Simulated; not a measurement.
# Ru4Nb, a composed functional: a self-consistent calculation at fixed positions

Program: an electronic-structure code (development build), plane waves with its own PAW datasets. The system is an isolated atom, molecule or cluster in a periodic box.

## Input

Lengths are in Å, energies in eV and positions fractional. Keys for the starting density, mixing and convergence are left out.

```yaml
crystal:
  lattice:
    - [13.816272, 0.0, 0.0]
    - [0.0, 13.816272, 0.0]
    - [0.0, 0.0, 13.816272]
  atoms:
    - { symbol: Ru, position: [0.5, 0.5, 0.5], spin: 2 }
    - { symbol: Nb, position: [0.5, 0.643125314, 0.356874686], spin: 1 }
    - { symbol: Ru, position: [0.356874686, 0.5, 0.356874686], spin: 2 }
    - { symbol: Ru, position: [0.643125314, 0.5, 0.356874686], spin: 2 }
    - { symbol: Ru, position: [0.643125314, 0.643125314, 0.5], spin: 2 }
kpoints:
  mp_grid: { grid: [1, 1, 1], shift: [0.0, 0.0, 0.0] }
magnetization:
  spin_polarized: true
scf:
  occupations: { method: fermi_dirac }
hamiltonian:
  pseudopotentials: { kind: paw }
  xc: { exchange: { b88: 0.59, rpbe: 0.41 }, correlation: pbe }
basis:
  ecutwfc: 420
```

## Result

- Free energy: -28111.0041 eV per cell, -5622.2008 eV per atom (its zero depends on the PAW datasets)
- Energy extrapolated to zero smearing: -28110.8537 eV per cell
- Valence electrons: 77
- k-points at the start of the run: 1
- Spin: collinear
- Total spin moment of the cell: about 7.3 μB

Electrons near each atom are the smooth valence density's integral over a sphere (radii in Å: Ru 1.40, Nb 1.40). The spheres may overlap, only waves up to 11 Å⁻¹ are summed, and the values aren't ionic charges. The spin moments are the program's own, from other spheres that don't overlap.

| Atom | Electrons | Spin moment, μB |
|---|---|---|
| Ru 1 | 14.68 | 2.13 |
| Nb 2 | 11.05 | -1.51 |
| Ru 3 | 14.63 | 2.05 |
| Ru 4 | 14.66 | 2.08 |
| Ru 5 | 14.68 | 1.99 |

Long-wave Fourier components of the smooth valence density, as its integral over the cell times exp(-iG·r), in electrons:

| h k l | d, Å | Re | Im |
|---|---|---|---|
| 0 0 1 | 13.816 | -58.4 | -34.2 |
| 0 1 0 | 13.816 | -64.3 | 22.0 |
| 1 0 0 | 13.816 | -57.2 | 12.2 |
| 0 1 1 | 9.770 | 55.6 | 11.9 |
| 0 1 -1 | 9.770 | 40.9 | -47.4 |
| 1 0 1 | 9.770 | 43.9 | 12.3 |
| 1 0 -1 | 9.770 | 43.9 | -36.1 |
| 1 1 0 | 9.770 | 38.2 | -24.1 |
| 1 -1 0 | 9.770 | 56.8 | 9.42 |
| 1 1 1 | 7.977 | -34.4 | 0.02 |
| 1 1 -1 | 7.977 | -20.5 | 40.2 |
| 1 -1 1 | 7.977 | -38.5 | -26.0 |
| 1 -1 -1 | 7.977 | -52.6 | 14.6 |
| 0 0 2 | 6.908 | 20.0 | 39.1 |

This state isn't known to be the ground state.
